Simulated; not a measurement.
# MgTe, a composed functional: a self-consistent calculation at fixed positions

Program: an electronic-structure code (development build), plane waves with its own PAW datasets. The cell is a known structure type with other elements put in, at an estimated volume. It was generated, and needn't be a real material.

## Input

Lengths are in Å, energies in eV and positions fractional. Keys for the starting density, mixing and convergence are left out.

```yaml
crystal:
  lattice:
    - [0.0, 3.013759, 3.013759]
    - [3.013759, 0.0, 3.013759]
    - [3.013759, 3.013759, 0.0]
  atoms:
    - { symbol: Mg, position: [0.0, 0.0, 0.0] }
    - { symbol: Te, position: [0.5, 0.5, 0.5] }
kpoints:
  mp_grid: { grid: [3, 3, 3], shift: [0, 0, 0] }
magnetization:
  spin_polarized: false
scf:
  occupations: { method: gaussian, width: 0.0198 }
hamiltonian:
  pseudopotentials: { kind: paw }
  xc:
    exchange: pbe
    correlation: pbe
    exx: { coeff: 0.47, omega: 0.114 }
basis:
  ecutwfc: 420
```

## Result

The hybrid ran on the mesh above. Its free energy and density were then corrected to a 5×5×5 mesh, by adding the change that a PBE run showed between the two meshes.

- Free energy: -8914.8519 eV per cell, -4457.4259 eV per atom (its zero depends on the PAW datasets)
- Valence electrons: 26
- k-points at the start of the run: 4
- Spin: not polarised

Electrons near each atom are the smooth valence density's integral over a sphere (radii in Å: Mg 1.40, Te 1.40). The spheres may overlap, only waves up to 11 Å⁻¹ are summed, and the values aren't ionic charges.

| Atom | Electrons |
|---|---|
| Mg 1 | 8.69 |
| Te 2 | 14.23 |

Long-wave Fourier components of the smooth valence density, as its integral over the cell times exp(-iG·r), in electrons:

| h k l | d, Å | Re | Im |
|---|---|---|---|
| 1 1 1 | 3.480 | -3.21 | 0.00 |
| 0 0 1 | 3.480 | -3.21 | 0.00 |
| 0 1 0 | 3.480 | -3.21 | 0.00 |
| 1 0 0 | 3.480 | -3.21 | 0.00 |
| 0 1 1 | 3.014 | 16.4 | 0.00 |
| 1 0 1 | 3.014 | 16.4 | 0.00 |
| 1 1 0 | 3.014 | 16.4 | 0.00 |
| 1 2 1 | 2.131 | 12.4 | 0.00 |
| 2 1 1 | 2.131 | 12.4 | 0.00 |
| 0 1 -1 | 2.131 | 12.4 | 0.00 |
| 1 0 -1 | 2.131 | 12.4 | 0.00 |
| 1 1 2 | 2.131 | 12.4 | 0.00 |
| 1 -1 0 | 2.131 | 12.4 | 0.00 |
| 0 1 2 | 1.817 | 0.26 | 0.00 |

This state isn't known to be the ground state.
